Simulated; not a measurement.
# HoCrSe2, r2SCAN: a self-consistent calculation at fixed positions

Program: an electronic-structure code (development build), plane waves with its own PAW datasets. The cell is a known structure type with other elements put in, at an estimated volume. It was generated, and needn't be a real material.

## Input

Lengths are in Å, energies in eV and positions fractional. Keys for the starting density, mixing and convergence are left out.

```yaml
crystal:
  lattice:
    - [1.924432, 3.33320786, 0.0]
    - [-1.924432, 3.33320786, 0.0]
    - [0.0, -2.22213891, 6.95634659]
  atoms:
    - { symbol: Ho, position: [0.5, 0.5, 0.5] }
    - { symbol: Cr, position: [0.0, 0.0, 0.0] }
    - { symbol: Se, position: [0.2655, 0.2655, 0.7965] }
    - { symbol: Se, position: [0.7345, 0.7345, 0.2035] }
kpoints:
  mp_grid: { grid: [6, 6, 3], shift: [0.0, 0.0, 0.0] }
magnetization:
  spin_polarized: true
scf:
  occupations: { method: gaussian, width: 0.0259 }
hamiltonian:
  pseudopotentials: { kind: paw }
  xc: r2scan
basis:
  ecutwfc: 500
```

## Result

- Free energy: -25675.9867 eV per cell, -6418.9967 eV per atom (its zero depends on the PAW datasets)
- Energy extrapolated to zero smearing: -25675.9859 eV per cell
- Valence electrons: 67
- k-points at the start of the run: 56 (the crystal's symmetry wasn't imposed)
- Spin: collinear
- Total spin moment of the cell: about 0.8 μB

Electrons near each atom are the smooth valence density's integral over a sphere (radii in Å: Ho 1.40, Cr 1.40, Se 1.40). The spheres may overlap, only waves up to 11 Å⁻¹ are summed, and the values aren't ionic charges. The spin moments are the program's own, from other spheres that don't overlap.

| Atom | Electrons | Spin moment, μB |
|---|---|---|
| Ho 1 | 18.86 | -3.30 |
| Cr 2 | 13.09 | 3.64 |
| Se 3 | 15.21 | -0.01 |
| Se 4 | 15.21 | -0.01 |

Long-wave Fourier components of the smooth valence density, as its integral over the cell times exp(-iG·r), in electrons:

| h k l | d, Å | Re | Im |
|---|---|---|---|
| 0 0 1 | 6.956 | 2.43 | 0.00 |
| 0 0 2 | 3.478 | 5.04 | 0.00 |
| 0 1 0 | 3.292 | -6.70 | 0.00 |
| 1 0 0 | 3.292 | -6.69 | 0.00 |
| 1 1 -1 | 3.292 | -6.70 | 0.00 |
| 0 1 -1 | 3.175 | 1.56 | 0.00 |
| 1 0 -1 | 3.175 | 1.57 | 0.00 |
| 1 1 0 | 3.175 | 1.56 | 0.00 |
| 0 1 1 | 2.809 | 41.3 | 0.00 |
| 1 0 1 | 2.809 | 41.4 | 0.00 |
| 1 1 -2 | 2.809 | 41.4 | 0.00 |
| 0 1 -2 | 2.605 | -12.9 | 0.00 |
| 1 0 -2 | 2.605 | -12.9 | 0.00 |
| 1 1 1 | 2.605 | -12.9 | 0.00 |

This state isn't known to be the ground state. An open f shell has many self-consistent states, and a run often ends in a higher one.
